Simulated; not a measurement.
# Eu2Ti2O8, PBE: a self-consistent calculation at fixed positions

Program: an electronic-structure code (development build), plane waves with its own PAW datasets. The cell is disordered. It was generated, and needn't be a real material.

## Input

Lengths are in Å, energies in eV and positions fractional. Keys for the starting density, mixing and convergence are left out.

```yaml
crystal:
  lattice:
    - [4.756603, 0.156998, -1.162568]
    - [0.154119, 6.655832, 0.883145]
    - [0.907678, 0.781683, 5.693781]
  atoms:
    - { symbol: Eu, position: [0.774246, 0.99185, 0.103052] }
    - { symbol: Eu, position: [0.451975, 0.423326, 0.680204] }
    - { symbol: Ti, position: [0.922358, 0.380253, 0.325759] }
    - { symbol: Ti, position: [0.266292, 0.988052, 0.56774] }
    - { symbol: O, position: [0.96569, 0.456393, 0.84026] }
    - { symbol: O, position: [0.179336, 0.253624, 0.053398] }
    - { symbol: O, position: [0.69292, 0.619162, 0.976377] }
    - { symbol: O, position: [0.542572, 0.632356, 0.24287] }
    - { symbol: O, position: [0.952474, 0.668694, 0.543065] }
    - { symbol: O, position: [0.425772, 0.327506, 0.26088] }
    - { symbol: O, position: [0.695215, 0.786413, 0.678835] }
    - { symbol: O, position: [0.2612, 0.801312, 0.263417] }
kpoints:
  mp_grid: { grid: [4, 3, 3], shift: [0.0, 0.0, 0.5] }
magnetization:
  spin_polarized: false
scf:
  occupations: { method: fermi_dirac }
  lower_state_search: "off"
hamiltonian:
  pseudopotentials: { kind: paw }
  xc: pbe
basis:
  ecutwfc: 420
```

## Result

- Free energy: -27042.3371 eV per cell, -2253.5281 eV per atom (its zero depends on the PAW datasets)
- Energy extrapolated to zero smearing: -27041.4378 eV per cell
- Valence electrons: 106
- k-points at the start of the run: 19
- Spin: not polarised

Electrons near each atom are the smooth valence density's integral over a sphere (radii in Å: Eu 1.40, Ti 1.40, O 0.95). The spheres may overlap, only waves up to 11 Å⁻¹ are summed, and the values aren't ionic charges.

| Atom | Electrons |
|---|---|
| Eu 1 | 14.60 |
| Eu 2 | 14.65 |
| Ti 3 | 10.45 |
| Ti 4 | 10.37 |
| O 5 | 5.38 |
| O 6 | 5.42 |
| O 7 | 5.40 |
| O 8 | 5.42 |
| O 9 | 5.37 |
| O 10 | 5.41 |
| O 11 | 5.39 |
| O 12 | 5.40 |

Long-wave Fourier components of the smooth valence density, as its integral over the cell times exp(-iG·r), in electrons:

| h k l | d, Å | Re | Im |
|---|---|---|---|
| 0 1 0 | 6.469 | -11.4 | -0.78 |
| 0 0 1 | 5.589 | -3.35 | -7.10 |
| 0 1 1 | 4.934 | 2.26 | -11.9 |
| 1 0 0 | 4.880 | -4.45 | 5.56 |
| 1 1 0 | 3.982 | -6.00 | -4.31 |
| 1 0 -1 | 3.842 | -0.79 | 20.2 |
| 1 -1 0 | 3.814 | 14.5 | -0.13 |
| 0 1 -1 | 3.760 | 6.51 | 4.02 |
| 1 -1 -1 | 3.543 | -4.24 | 9.52 |
| 1 0 1 | 3.529 | 5.44 | 8.51 |
| 1 1 1 | 3.400 | -7.65 | -0.57 |
| 0 2 0 | 3.234 | 10.4 | 16.2 |
| 0 2 1 | 3.195 | 0.62 | 0.88 |
| 1 1 -1 | 3.107 | -0.33 | 10.7 |

This state isn't known to be the ground state.
